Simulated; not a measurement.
# Mo6Si2, revPBE: a self-consistent calculation at fixed positions

Program: an electronic-structure code (development build), plane waves with its own PAW datasets. The cell matches entry 1539541 of the Crystallography Open Database, at 0.998 times its volume per atom.

## Input

Lengths are in Å, energies in eV and positions fractional. Keys for the starting density, mixing and convergence are left out.

```yaml
crystal:
  lattice:
    - [4.88572766, 0.0, 0.0]
    - [0.0, 4.88572766, 0.0]
    - [0.0, 0.0, 4.88572766]
  atoms:
    - { symbol: Mo, position: [0.25, 0.0, 0.5] }
    - { symbol: Mo, position: [0.5, 0.75, 0.0] }
    - { symbol: Mo, position: [0.75, 0.0, 0.5] }
    - { symbol: Mo, position: [0.5, 0.25, 0.0] }
    - { symbol: Mo, position: [0.0, 0.5, 0.75] }
    - { symbol: Mo, position: [0.0, 0.5, 0.25] }
    - { symbol: Si, position: [0.0, 0.0, 0.0] }
    - { symbol: Si, position: [0.5, 0.5, 0.5] }
kpoints:
  mp_grid: { grid: [4, 4, 4], shift: [0.0, 0.0, 0.0] }
magnetization:
  spin_polarized: false
scf:
  occupations: { method: fermi_dirac, width: 0.0448 }
  lower_state_search: "off"
hamiltonian:
  pseudopotentials: { kind: paw }
  xc: revpbe
basis:
  ecutwfc: 420
```

## Result

- Free energy: -31044.4407 eV per cell, -3880.5551 eV per atom (its zero depends on the PAW datasets)
- Energy extrapolated to zero smearing: -31044.4227 eV per cell
- Valence electrons: 92
- k-points at the start of the run: 10
- Spin: not polarised

Electrons near each atom are the smooth valence density's integral over a sphere (radii in Å: Mo 1.40, Si 1.40). The spheres may overlap, only waves up to 11 Å⁻¹ are summed, and the values aren't ionic charges.

| Atom | Electrons |
|---|---|
| Mo 1 | 13.01 |
| Mo 2 | 13.01 |
| Mo 3 | 13.01 |
| Mo 4 | 13.01 |
| Mo 5 | 13.01 |
| Mo 6 | 13.01 |
| Si 7 | 3.77 |
| Si 8 | 3.77 |

Long-wave Fourier components of the smooth valence density, as its integral over the cell times exp(-iG·r), in electrons:

| h k l | d, Å | Re | Im |
|---|---|---|---|
| 0 1 1 | 3.455 | -14.7 | 0.00 |
| 0 1 -1 | 3.455 | -14.7 | 0.00 |
| 1 0 1 | 3.455 | -14.7 | 0.00 |
| 1 0 -1 | 3.455 | -14.7 | 0.00 |
| 1 1 0 | 3.455 | -14.7 | 0.00 |
| 1 -1 0 | 3.455 | -14.7 | 0.00 |
| 0 0 2 | 2.443 | 13.1 | 0.00 |
| 0 2 0 | 2.443 | 13.1 | 0.00 |
| 2 0 0 | 2.443 | 13.1 | 0.00 |
| 0 1 2 | 2.185 | 20.1 | 0.00 |
| 0 1 -2 | 2.185 | 20.1 | 0.00 |
| 0 2 1 | 2.185 | -20.1 | 0.00 |
| 0 2 -1 | 2.185 | -20.1 | 0.00 |
| 1 0 2 | 2.185 | -20.1 | 0.00 |

This state isn't known to be the ground state.
